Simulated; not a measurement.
# Cl4Bi2Ag2S2, PBE0: a self-consistent calculation at fixed positions

Program: an electronic-structure code (development build), plane waves with its own PAW datasets. The cell is strained, with displaced atoms. It was generated, and needn't be a real material.

## Input

Lengths are in Å, energies in eV and positions fractional. Keys for the starting density, mixing and convergence are left out.

```yaml
crystal:
  lattice:
    - [3.911864, 0.017305, 0.00599]
    - [1.926055, -6.894799, 0.046745]
    - [-0.013311, 0.056308, -8.804146]
  atoms:
    - { symbol: Cl, position: [0.487971, 0.317866, 0.426707] }
    - { symbol: Cl, position: [0.569956, 0.689994, 0.946632] }
    - { symbol: Cl, position: [0.588893, 0.681012, 0.544039] }
    - { symbol: Cl, position: [0.352231, 0.309723, 0.062552] }
    - { symbol: Bi, position: [0.27022, 0.391178, 0.732502] }
    - { symbol: Bi, position: [0.800327, 0.542048, 0.247622] }
    - { symbol: Ag, position: [0.908088, 0.025954, 0.516786] }
    - { symbol: Ag, position: [0.048875, 0.025674, 0.038044] }
    - { symbol: S, position: [0.955447, 0.161459, 0.761723] }
    - { symbol: S, position: [0.099055, 0.855016, 0.255677] }
kpoints:
  mp_grid: { grid: [3, 2, 1], shift: [0, 0, 0] }
magnetization:
  spin_polarized: false
scf:
  occupations: { method: cold, width: 0.0188 }
hamiltonian:
  pseudopotentials: { kind: paw }
  xc: pbe0
basis:
  ecutwfc: 420
```

## Result

The hybrid ran on the mesh above. Its free energy and density were then corrected to a 5×3×2 mesh, by adding the change that a PBE run showed between the two meshes.

- Free energy: -46111.6916 eV per cell, -4611.1692 eV per atom (its zero depends on the PAW datasets)
- Valence electrons: 108
- k-points at the start of the run: 4
- Spin: not polarised

Electrons near each atom are the smooth valence density's integral over a sphere (radii in Å: Cl 1.28, Bi 1.40, Ag 1.40, S 1.32). The spheres may overlap, only waves up to 11 Å⁻¹ are summed, and the values aren't ionic charges.

| Atom | Electrons |
|---|---|
| Cl 1 | 6.31 |
| Cl 2 | 6.19 |
| Cl 3 | 6.21 |
| Cl 4 | 6.24 |
| Bi 5 | 12.65 |
| Bi 6 | 12.47 |
| Ag 7 | 18.07 |
| Ag 8 | 18.10 |
| S 9 | 5.54 |
| S 10 | 5.35 |

Long-wave Fourier components of the smooth valence density, as its integral over the cell times exp(-iG·r), in electrons:

| h k l | d, Å | Re | Im |
|---|---|---|---|
| 0 0 1 | 8.804 | -1.38 | -3.94 |
| 0 1 0 | 6.903 | 8.30 | -10.4 |
| 0 1 -1 | 5.466 | -9.29 | 0.20 |
| 0 1 1 | 5.399 | 11.3 | 0.43 |
| 0 0 2 | 4.402 | 15.0 | -11.2 |
| 1 0 0 | 3.772 | 18.8 | 2.45 |
| 1 1 0 | 3.755 | 20.4 | -2.95 |
| 0 1 -2 | 3.733 | 36.3 | 8.17 |
| 0 1 2 | 3.690 | 30.6 | -7.04 |
| 1 0 1 | 3.468 | 12.9 | -18.4 |
| 1 0 -1 | 3.467 | -7.15 | -8.93 |
| 1 1 -1 | 3.462 | 5.03 | -10.8 |
| 0 2 0 | 3.451 | 21.8 | -4.44 |
| 1 1 1 | 3.446 | -11.4 | -15.0 |

This state isn't known to be the ground state.
